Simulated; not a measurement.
# SmNi3B2, PBE: a self-consistent calculation at fixed positions

Program: an electronic-structure code (development build), plane waves with its own PAW datasets. The cell is disordered. It was generated, and needn't be a real material.

## Input

Lengths are in Å, energies in eV and positions fractional. Keys for the starting density, mixing and convergence are left out.

```yaml
crystal:
  lattice:
    - [4.370373, 0.25713, 0.175348]
    - [-0.419334, 3.90336, -0.037427]
    - [-0.907693, 0.070055, 4.715364]
  atoms:
    - { symbol: Sm, position: [0.425835, 0.962542, 0.134984] }
    - { symbol: Ni, position: [0.927438, 0.52502, 0.207722] }
    - { symbol: Ni, position: [0.853002, 0.870673, 0.803257] }
    - { symbol: Ni, position: [0.067439, 0.380512, 0.678795] }
    - { symbol: B, position: [0.567077, 0.465293, 0.855364] }
    - { symbol: B, position: [0.15625, 0.897613, 0.53657] }
kpoints:
  mp_grid: { grid: [4, 5, 4], shift: [0.0, 0.5, 0.0] }
magnetization:
  spin_polarized: false
scf:
  occupations: { method: fermi_dirac }
  lower_state_search: "off"
hamiltonian:
  pseudopotentials: { kind: paw }
  xc: pbe
basis:
  ecutwfc: 420
```

## Result

- Free energy: -26069.7686 eV per cell, -4344.9614 eV per atom (its zero depends on the PAW datasets)
- Energy extrapolated to zero smearing: -26069.3785 eV per cell
- Valence electrons: 76
- k-points at the start of the run: 42
- Spin: not polarised

Electrons near each atom are the smooth valence density's integral over a sphere (radii in Å: Sm 1.40, Ni 1.38, B 1.15). The spheres may overlap, only waves up to 11 Å⁻¹ are summed, and the values aren't ionic charges.

| Atom | Electrons |
|---|---|
| Sm 1 | 13.92 |
| Ni 2 | 17.78 |
| Ni 3 | 18.19 |
| Ni 4 | 17.99 |
| B 5 | 2.67 |
| B 6 | 2.75 |

Long-wave Fourier components of the smooth valence density, as its integral over the cell times exp(-iG·r), in electrons:

| h k l | d, Å | Re | Im |
|---|---|---|---|
| 0 0 1 | 4.748 | 9.78 | 7.20 |
| 1 0 0 | 4.329 | 26.6 | 6.80 |
| 0 1 0 | 3.921 | -5.43 | 6.32 |
| 1 0 -1 | 3.463 | -4.19 | -6.28 |
| 0 1 1 | 3.051 | 10.3 | 14.0 |
| 0 1 -1 | 2.997 | 4.83 | 2.44 |
| 1 0 1 | 2.987 | -8.57 | 18.5 |
| 1 -1 0 | 2.974 | -10.1 | 2.01 |
| 1 1 0 | 2.842 | -31.2 | -1.02 |
| 1 -1 -1 | 2.662 | 18.9 | -31.0 |
| 1 1 -1 | 2.534 | 12.1 | -1.97 |
| 1 -1 1 | 2.399 | -18.9 | 15.3 |
| 0 0 2 | 2.374 | -27.1 | -14.0 |
| 1 1 1 | 2.354 | -16.2 | 5.39 |

This state isn't known to be the ground state.
